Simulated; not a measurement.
# Fe4Yb4Ge4, PBE: a self-consistent calculation at fixed positions

Program: an electronic-structure code (development build), plane waves with its own PAW datasets. The cell is disordered. It was generated, and needn't be a real material.

## Input

Lengths are in Å, energies in eV and positions fractional. Keys for the starting density, mixing and convergence are left out.

```yaml
crystal:
  lattice:
    - [6.219963, 1.141791, 0.419023]
    - [-0.640758, 5.242944, 0.655057]
    - [0.00807, 0.878965, 6.724429]
  atoms:
    - { symbol: Fe, position: [0.733357, 0.368883, 0.598139] }
    - { symbol: Fe, position: [0.610405, 0.800376, 0.648002] }
    - { symbol: Fe, position: [0.04077, 0.091796, 0.733291] }
    - { symbol: Fe, position: [0.616119, 0.888165, 0.015378] }
    - { symbol: Yb, position: [0.882426, 0.486781, 0.931032] }
    - { symbol: Yb, position: [0.186875, 0.797974, 0.099008] }
    - { symbol: Yb, position: [0.36324, 0.343067, 0.881418] }
    - { symbol: Yb, position: [0.57997, 0.200644, 0.289071] }
    - { symbol: Ge, position: [0.205297, 0.983685, 0.43322] }
    - { symbol: Ge, position: [0.994884, 0.356877, 0.321426] }
    - { symbol: Ge, position: [0.430729, 0.625234, 0.419835] }
    - { symbol: Ge, position: [0.811309, 0.746334, 0.330059] }
kpoints:
  mp_grid: { grid: [3, 4, 3], shift: [0.0, 0.0, 0.5] }
magnetization:
  spin_polarized: false
scf:
  occupations: { method: fermi_dirac }
  lower_state_search: "off"
hamiltonian:
  pseudopotentials: { kind: paw }
  xc: pbe
basis:
  ecutwfc: 420
```

## Result

- Free energy: -90275.7454 eV per cell, -7522.9788 eV per atom (its zero depends on the PAW datasets)
- Energy extrapolated to zero smearing: -90275.3515 eV per cell
- Valence electrons: 216
- k-points at the start of the run: 19
- Spin: not polarised

Electrons near each atom are the smooth valence density's integral over a sphere (radii in Å: Fe 1.40, Yb 1.40, Ge 1.40). The spheres may overlap, only waves up to 11 Å⁻¹ are summed, and the values aren't ionic charges.

| Atom | Electrons |
|---|---|
| Fe 1 | 15.94 |
| Fe 2 | 15.66 |
| Fe 3 | 15.53 |
| Fe 4 | 15.56 |
| Yb 5 | 22.26 |
| Yb 6 | 22.39 |
| Yb 7 | 22.17 |
| Yb 8 | 22.39 |
| Ge 9 | 13.29 |
| Ge 10 | 13.37 |
| Ge 11 | 13.34 |
| Ge 12 | 13.41 |

Long-wave Fourier components of the smooth valence density, as its integral over the cell times exp(-iG·r), in electrons:

| h k l | d, Å | Re | Im |
|---|---|---|---|
| 0 0 1 | 6.548 | 5.93 | -10.2 |
| 1 0 0 | 6.305 | -8.89 | 13.5 |
| 0 1 0 | 5.148 | -6.30 | -1.90 |
| 1 0 1 | 4.724 | 4.86 | -9.83 |
| 0 1 1 | 4.637 | 6.31 | -4.22 |
| 1 0 -1 | 4.379 | 13.7 | -17.8 |
| 1 1 0 | 4.082 | -2.87 | -18.7 |
| 1 1 1 | 3.919 | -0.19 | 16.4 |
| 1 -1 0 | 3.900 | -8.88 | -16.0 |
| 0 1 -1 | 3.637 | -21.2 | 15.6 |
| 1 -1 -1 | 3.576 | 1.55 | -39.1 |
| 0 0 2 | 3.274 | 3.85 | 27.1 |
| 1 -1 1 | 3.163 | -26.8 | 25.5 |
| 2 0 0 | 3.153 | -0.61 | -14.4 |

This state isn't known to be the ground state.
